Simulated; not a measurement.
# Rh2Sr2O6, PBE +U: a self-consistent calculation at fixed positions

Program: an electronic-structure code (development build), plane waves with its own PAW datasets. The cell is a known structure type with other elements put in, at an estimated volume. It was generated, and needn't be a real material.

## Input

Lengths are in Å, energies in eV and positions fractional. Keys for the starting density, mixing and convergence are left out.

```yaml
crystal:
  lattice:
    - [5.61041, 0.0, 0.0]
    - [-2.805205, 4.858761, 0.0]
    - [0.0, 0.0, 4.795112]
  atoms:
    - { symbol: Rh, position: [0.0, 0.0, 0.0] }
    - { symbol: Rh, position: [0.0, 0.0, 0.5] }
    - { symbol: Sr, position: [0.3333, 0.6667, 0.75] }
    - { symbol: Sr, position: [0.6666, 0.3333, 0.25] }
    - { symbol: O, position: [0.1462, 0.8538, 0.25] }
    - { symbol: O, position: [0.2924, 0.1462, 0.75] }
    - { symbol: O, position: [0.1462, 0.2924, 0.25] }
    - { symbol: O, position: [0.8538, 0.1462, 0.75] }
    - { symbol: O, position: [0.7076, 0.8538, 0.25] }
    - { symbol: O, position: [0.8538, 0.7076, 0.75] }
kpoints:
  mp_grid: { grid: [4, 4, 4], shift: [0.0, 0.0, 0.5] }
magnetization:
  spin_polarized: false
scf:
  occupations: { method: fermi_dirac, width: 0.0185 }
  lower_state_search: "off"
hamiltonian:
  pseudopotentials: { kind: paw }
  xc: pbe
  hubbard:
    projectors: all-electron-ortho-atomic
    sites: [{ species: Rh, l: d, u: 3.47, j: 0.97 }]
basis:
  ecutwfc: 420
```

## Result

- Free energy: -23292.8538 eV per cell, -2329.2854 eV per atom (its zero depends on the PAW datasets)
- Energy extrapolated to zero smearing: -23292.8524 eV per cell
- Valence electrons: 90
- k-points at the start of the run: 14
- Spin: not polarised

Electrons near each atom are the smooth valence density's integral over a sphere (radii in Å: Rh 1.40, Sr 1.40, O 0.95). The spheres may overlap, only waves up to 11 Å⁻¹ are summed, and the values aren't ionic charges.

| Atom | Electrons |
|---|---|
| Rh 1 | 18.51 |
| Rh 2 | 18.51 |
| Sr 3 | 7.94 |
| Sr 4 | 7.94 |
| O 5 | 5.83 |
| O 6 | 5.83 |
| O 7 | 5.83 |
| O 8 | 5.83 |
| O 9 | 5.83 |
| O 10 | 5.83 |

Eigenvalues of the Hubbard occupation matrices (for one spin):

- Rh 1 4d: 0.49 0.49 0.81 0.94 0.94
- Rh 2 4d: 0.49 0.49 0.81 0.94 0.94

Long-wave Fourier components of the smooth valence density, as the integral over the cell of the density times exp(-iG·r), in electrons:

| h k l | d, Å | Re | Im |
|---|---|---|---|
| 0 1 0 | 4.859 | 31.0 | 0.00 |
| 1 0 0 | 4.859 | 31.0 | 0.00 |
| 1 -1 0 | 4.859 | 31.0 | 0.00 |
| 0 1 1 | 3.413 | -3.07 | 0.00 |
| 0 1 -1 | 3.413 | 3.07 | 0.00 |
| 1 0 1 | 3.413 | 3.06 | 0.00 |
| 1 0 -1 | 3.413 | -3.06 | 0.00 |
| 1 -1 1 | 3.413 | -3.06 | 0.00 |
| 1 -1 -1 | 3.413 | 3.06 | 0.00 |
| 1 1 0 | 2.805 | 20.9 | 0.00 |
| 1 -2 0 | 2.805 | 20.9 | 0.00 |
| 2 -1 0 | 2.805 | 20.9 | 0.01 |
| 0 2 0 | 2.429 | 3.17 | 0.00 |
| 2 0 0 | 2.429 | 3.17 | 0.00 |

This state isn't known to be the ground state.
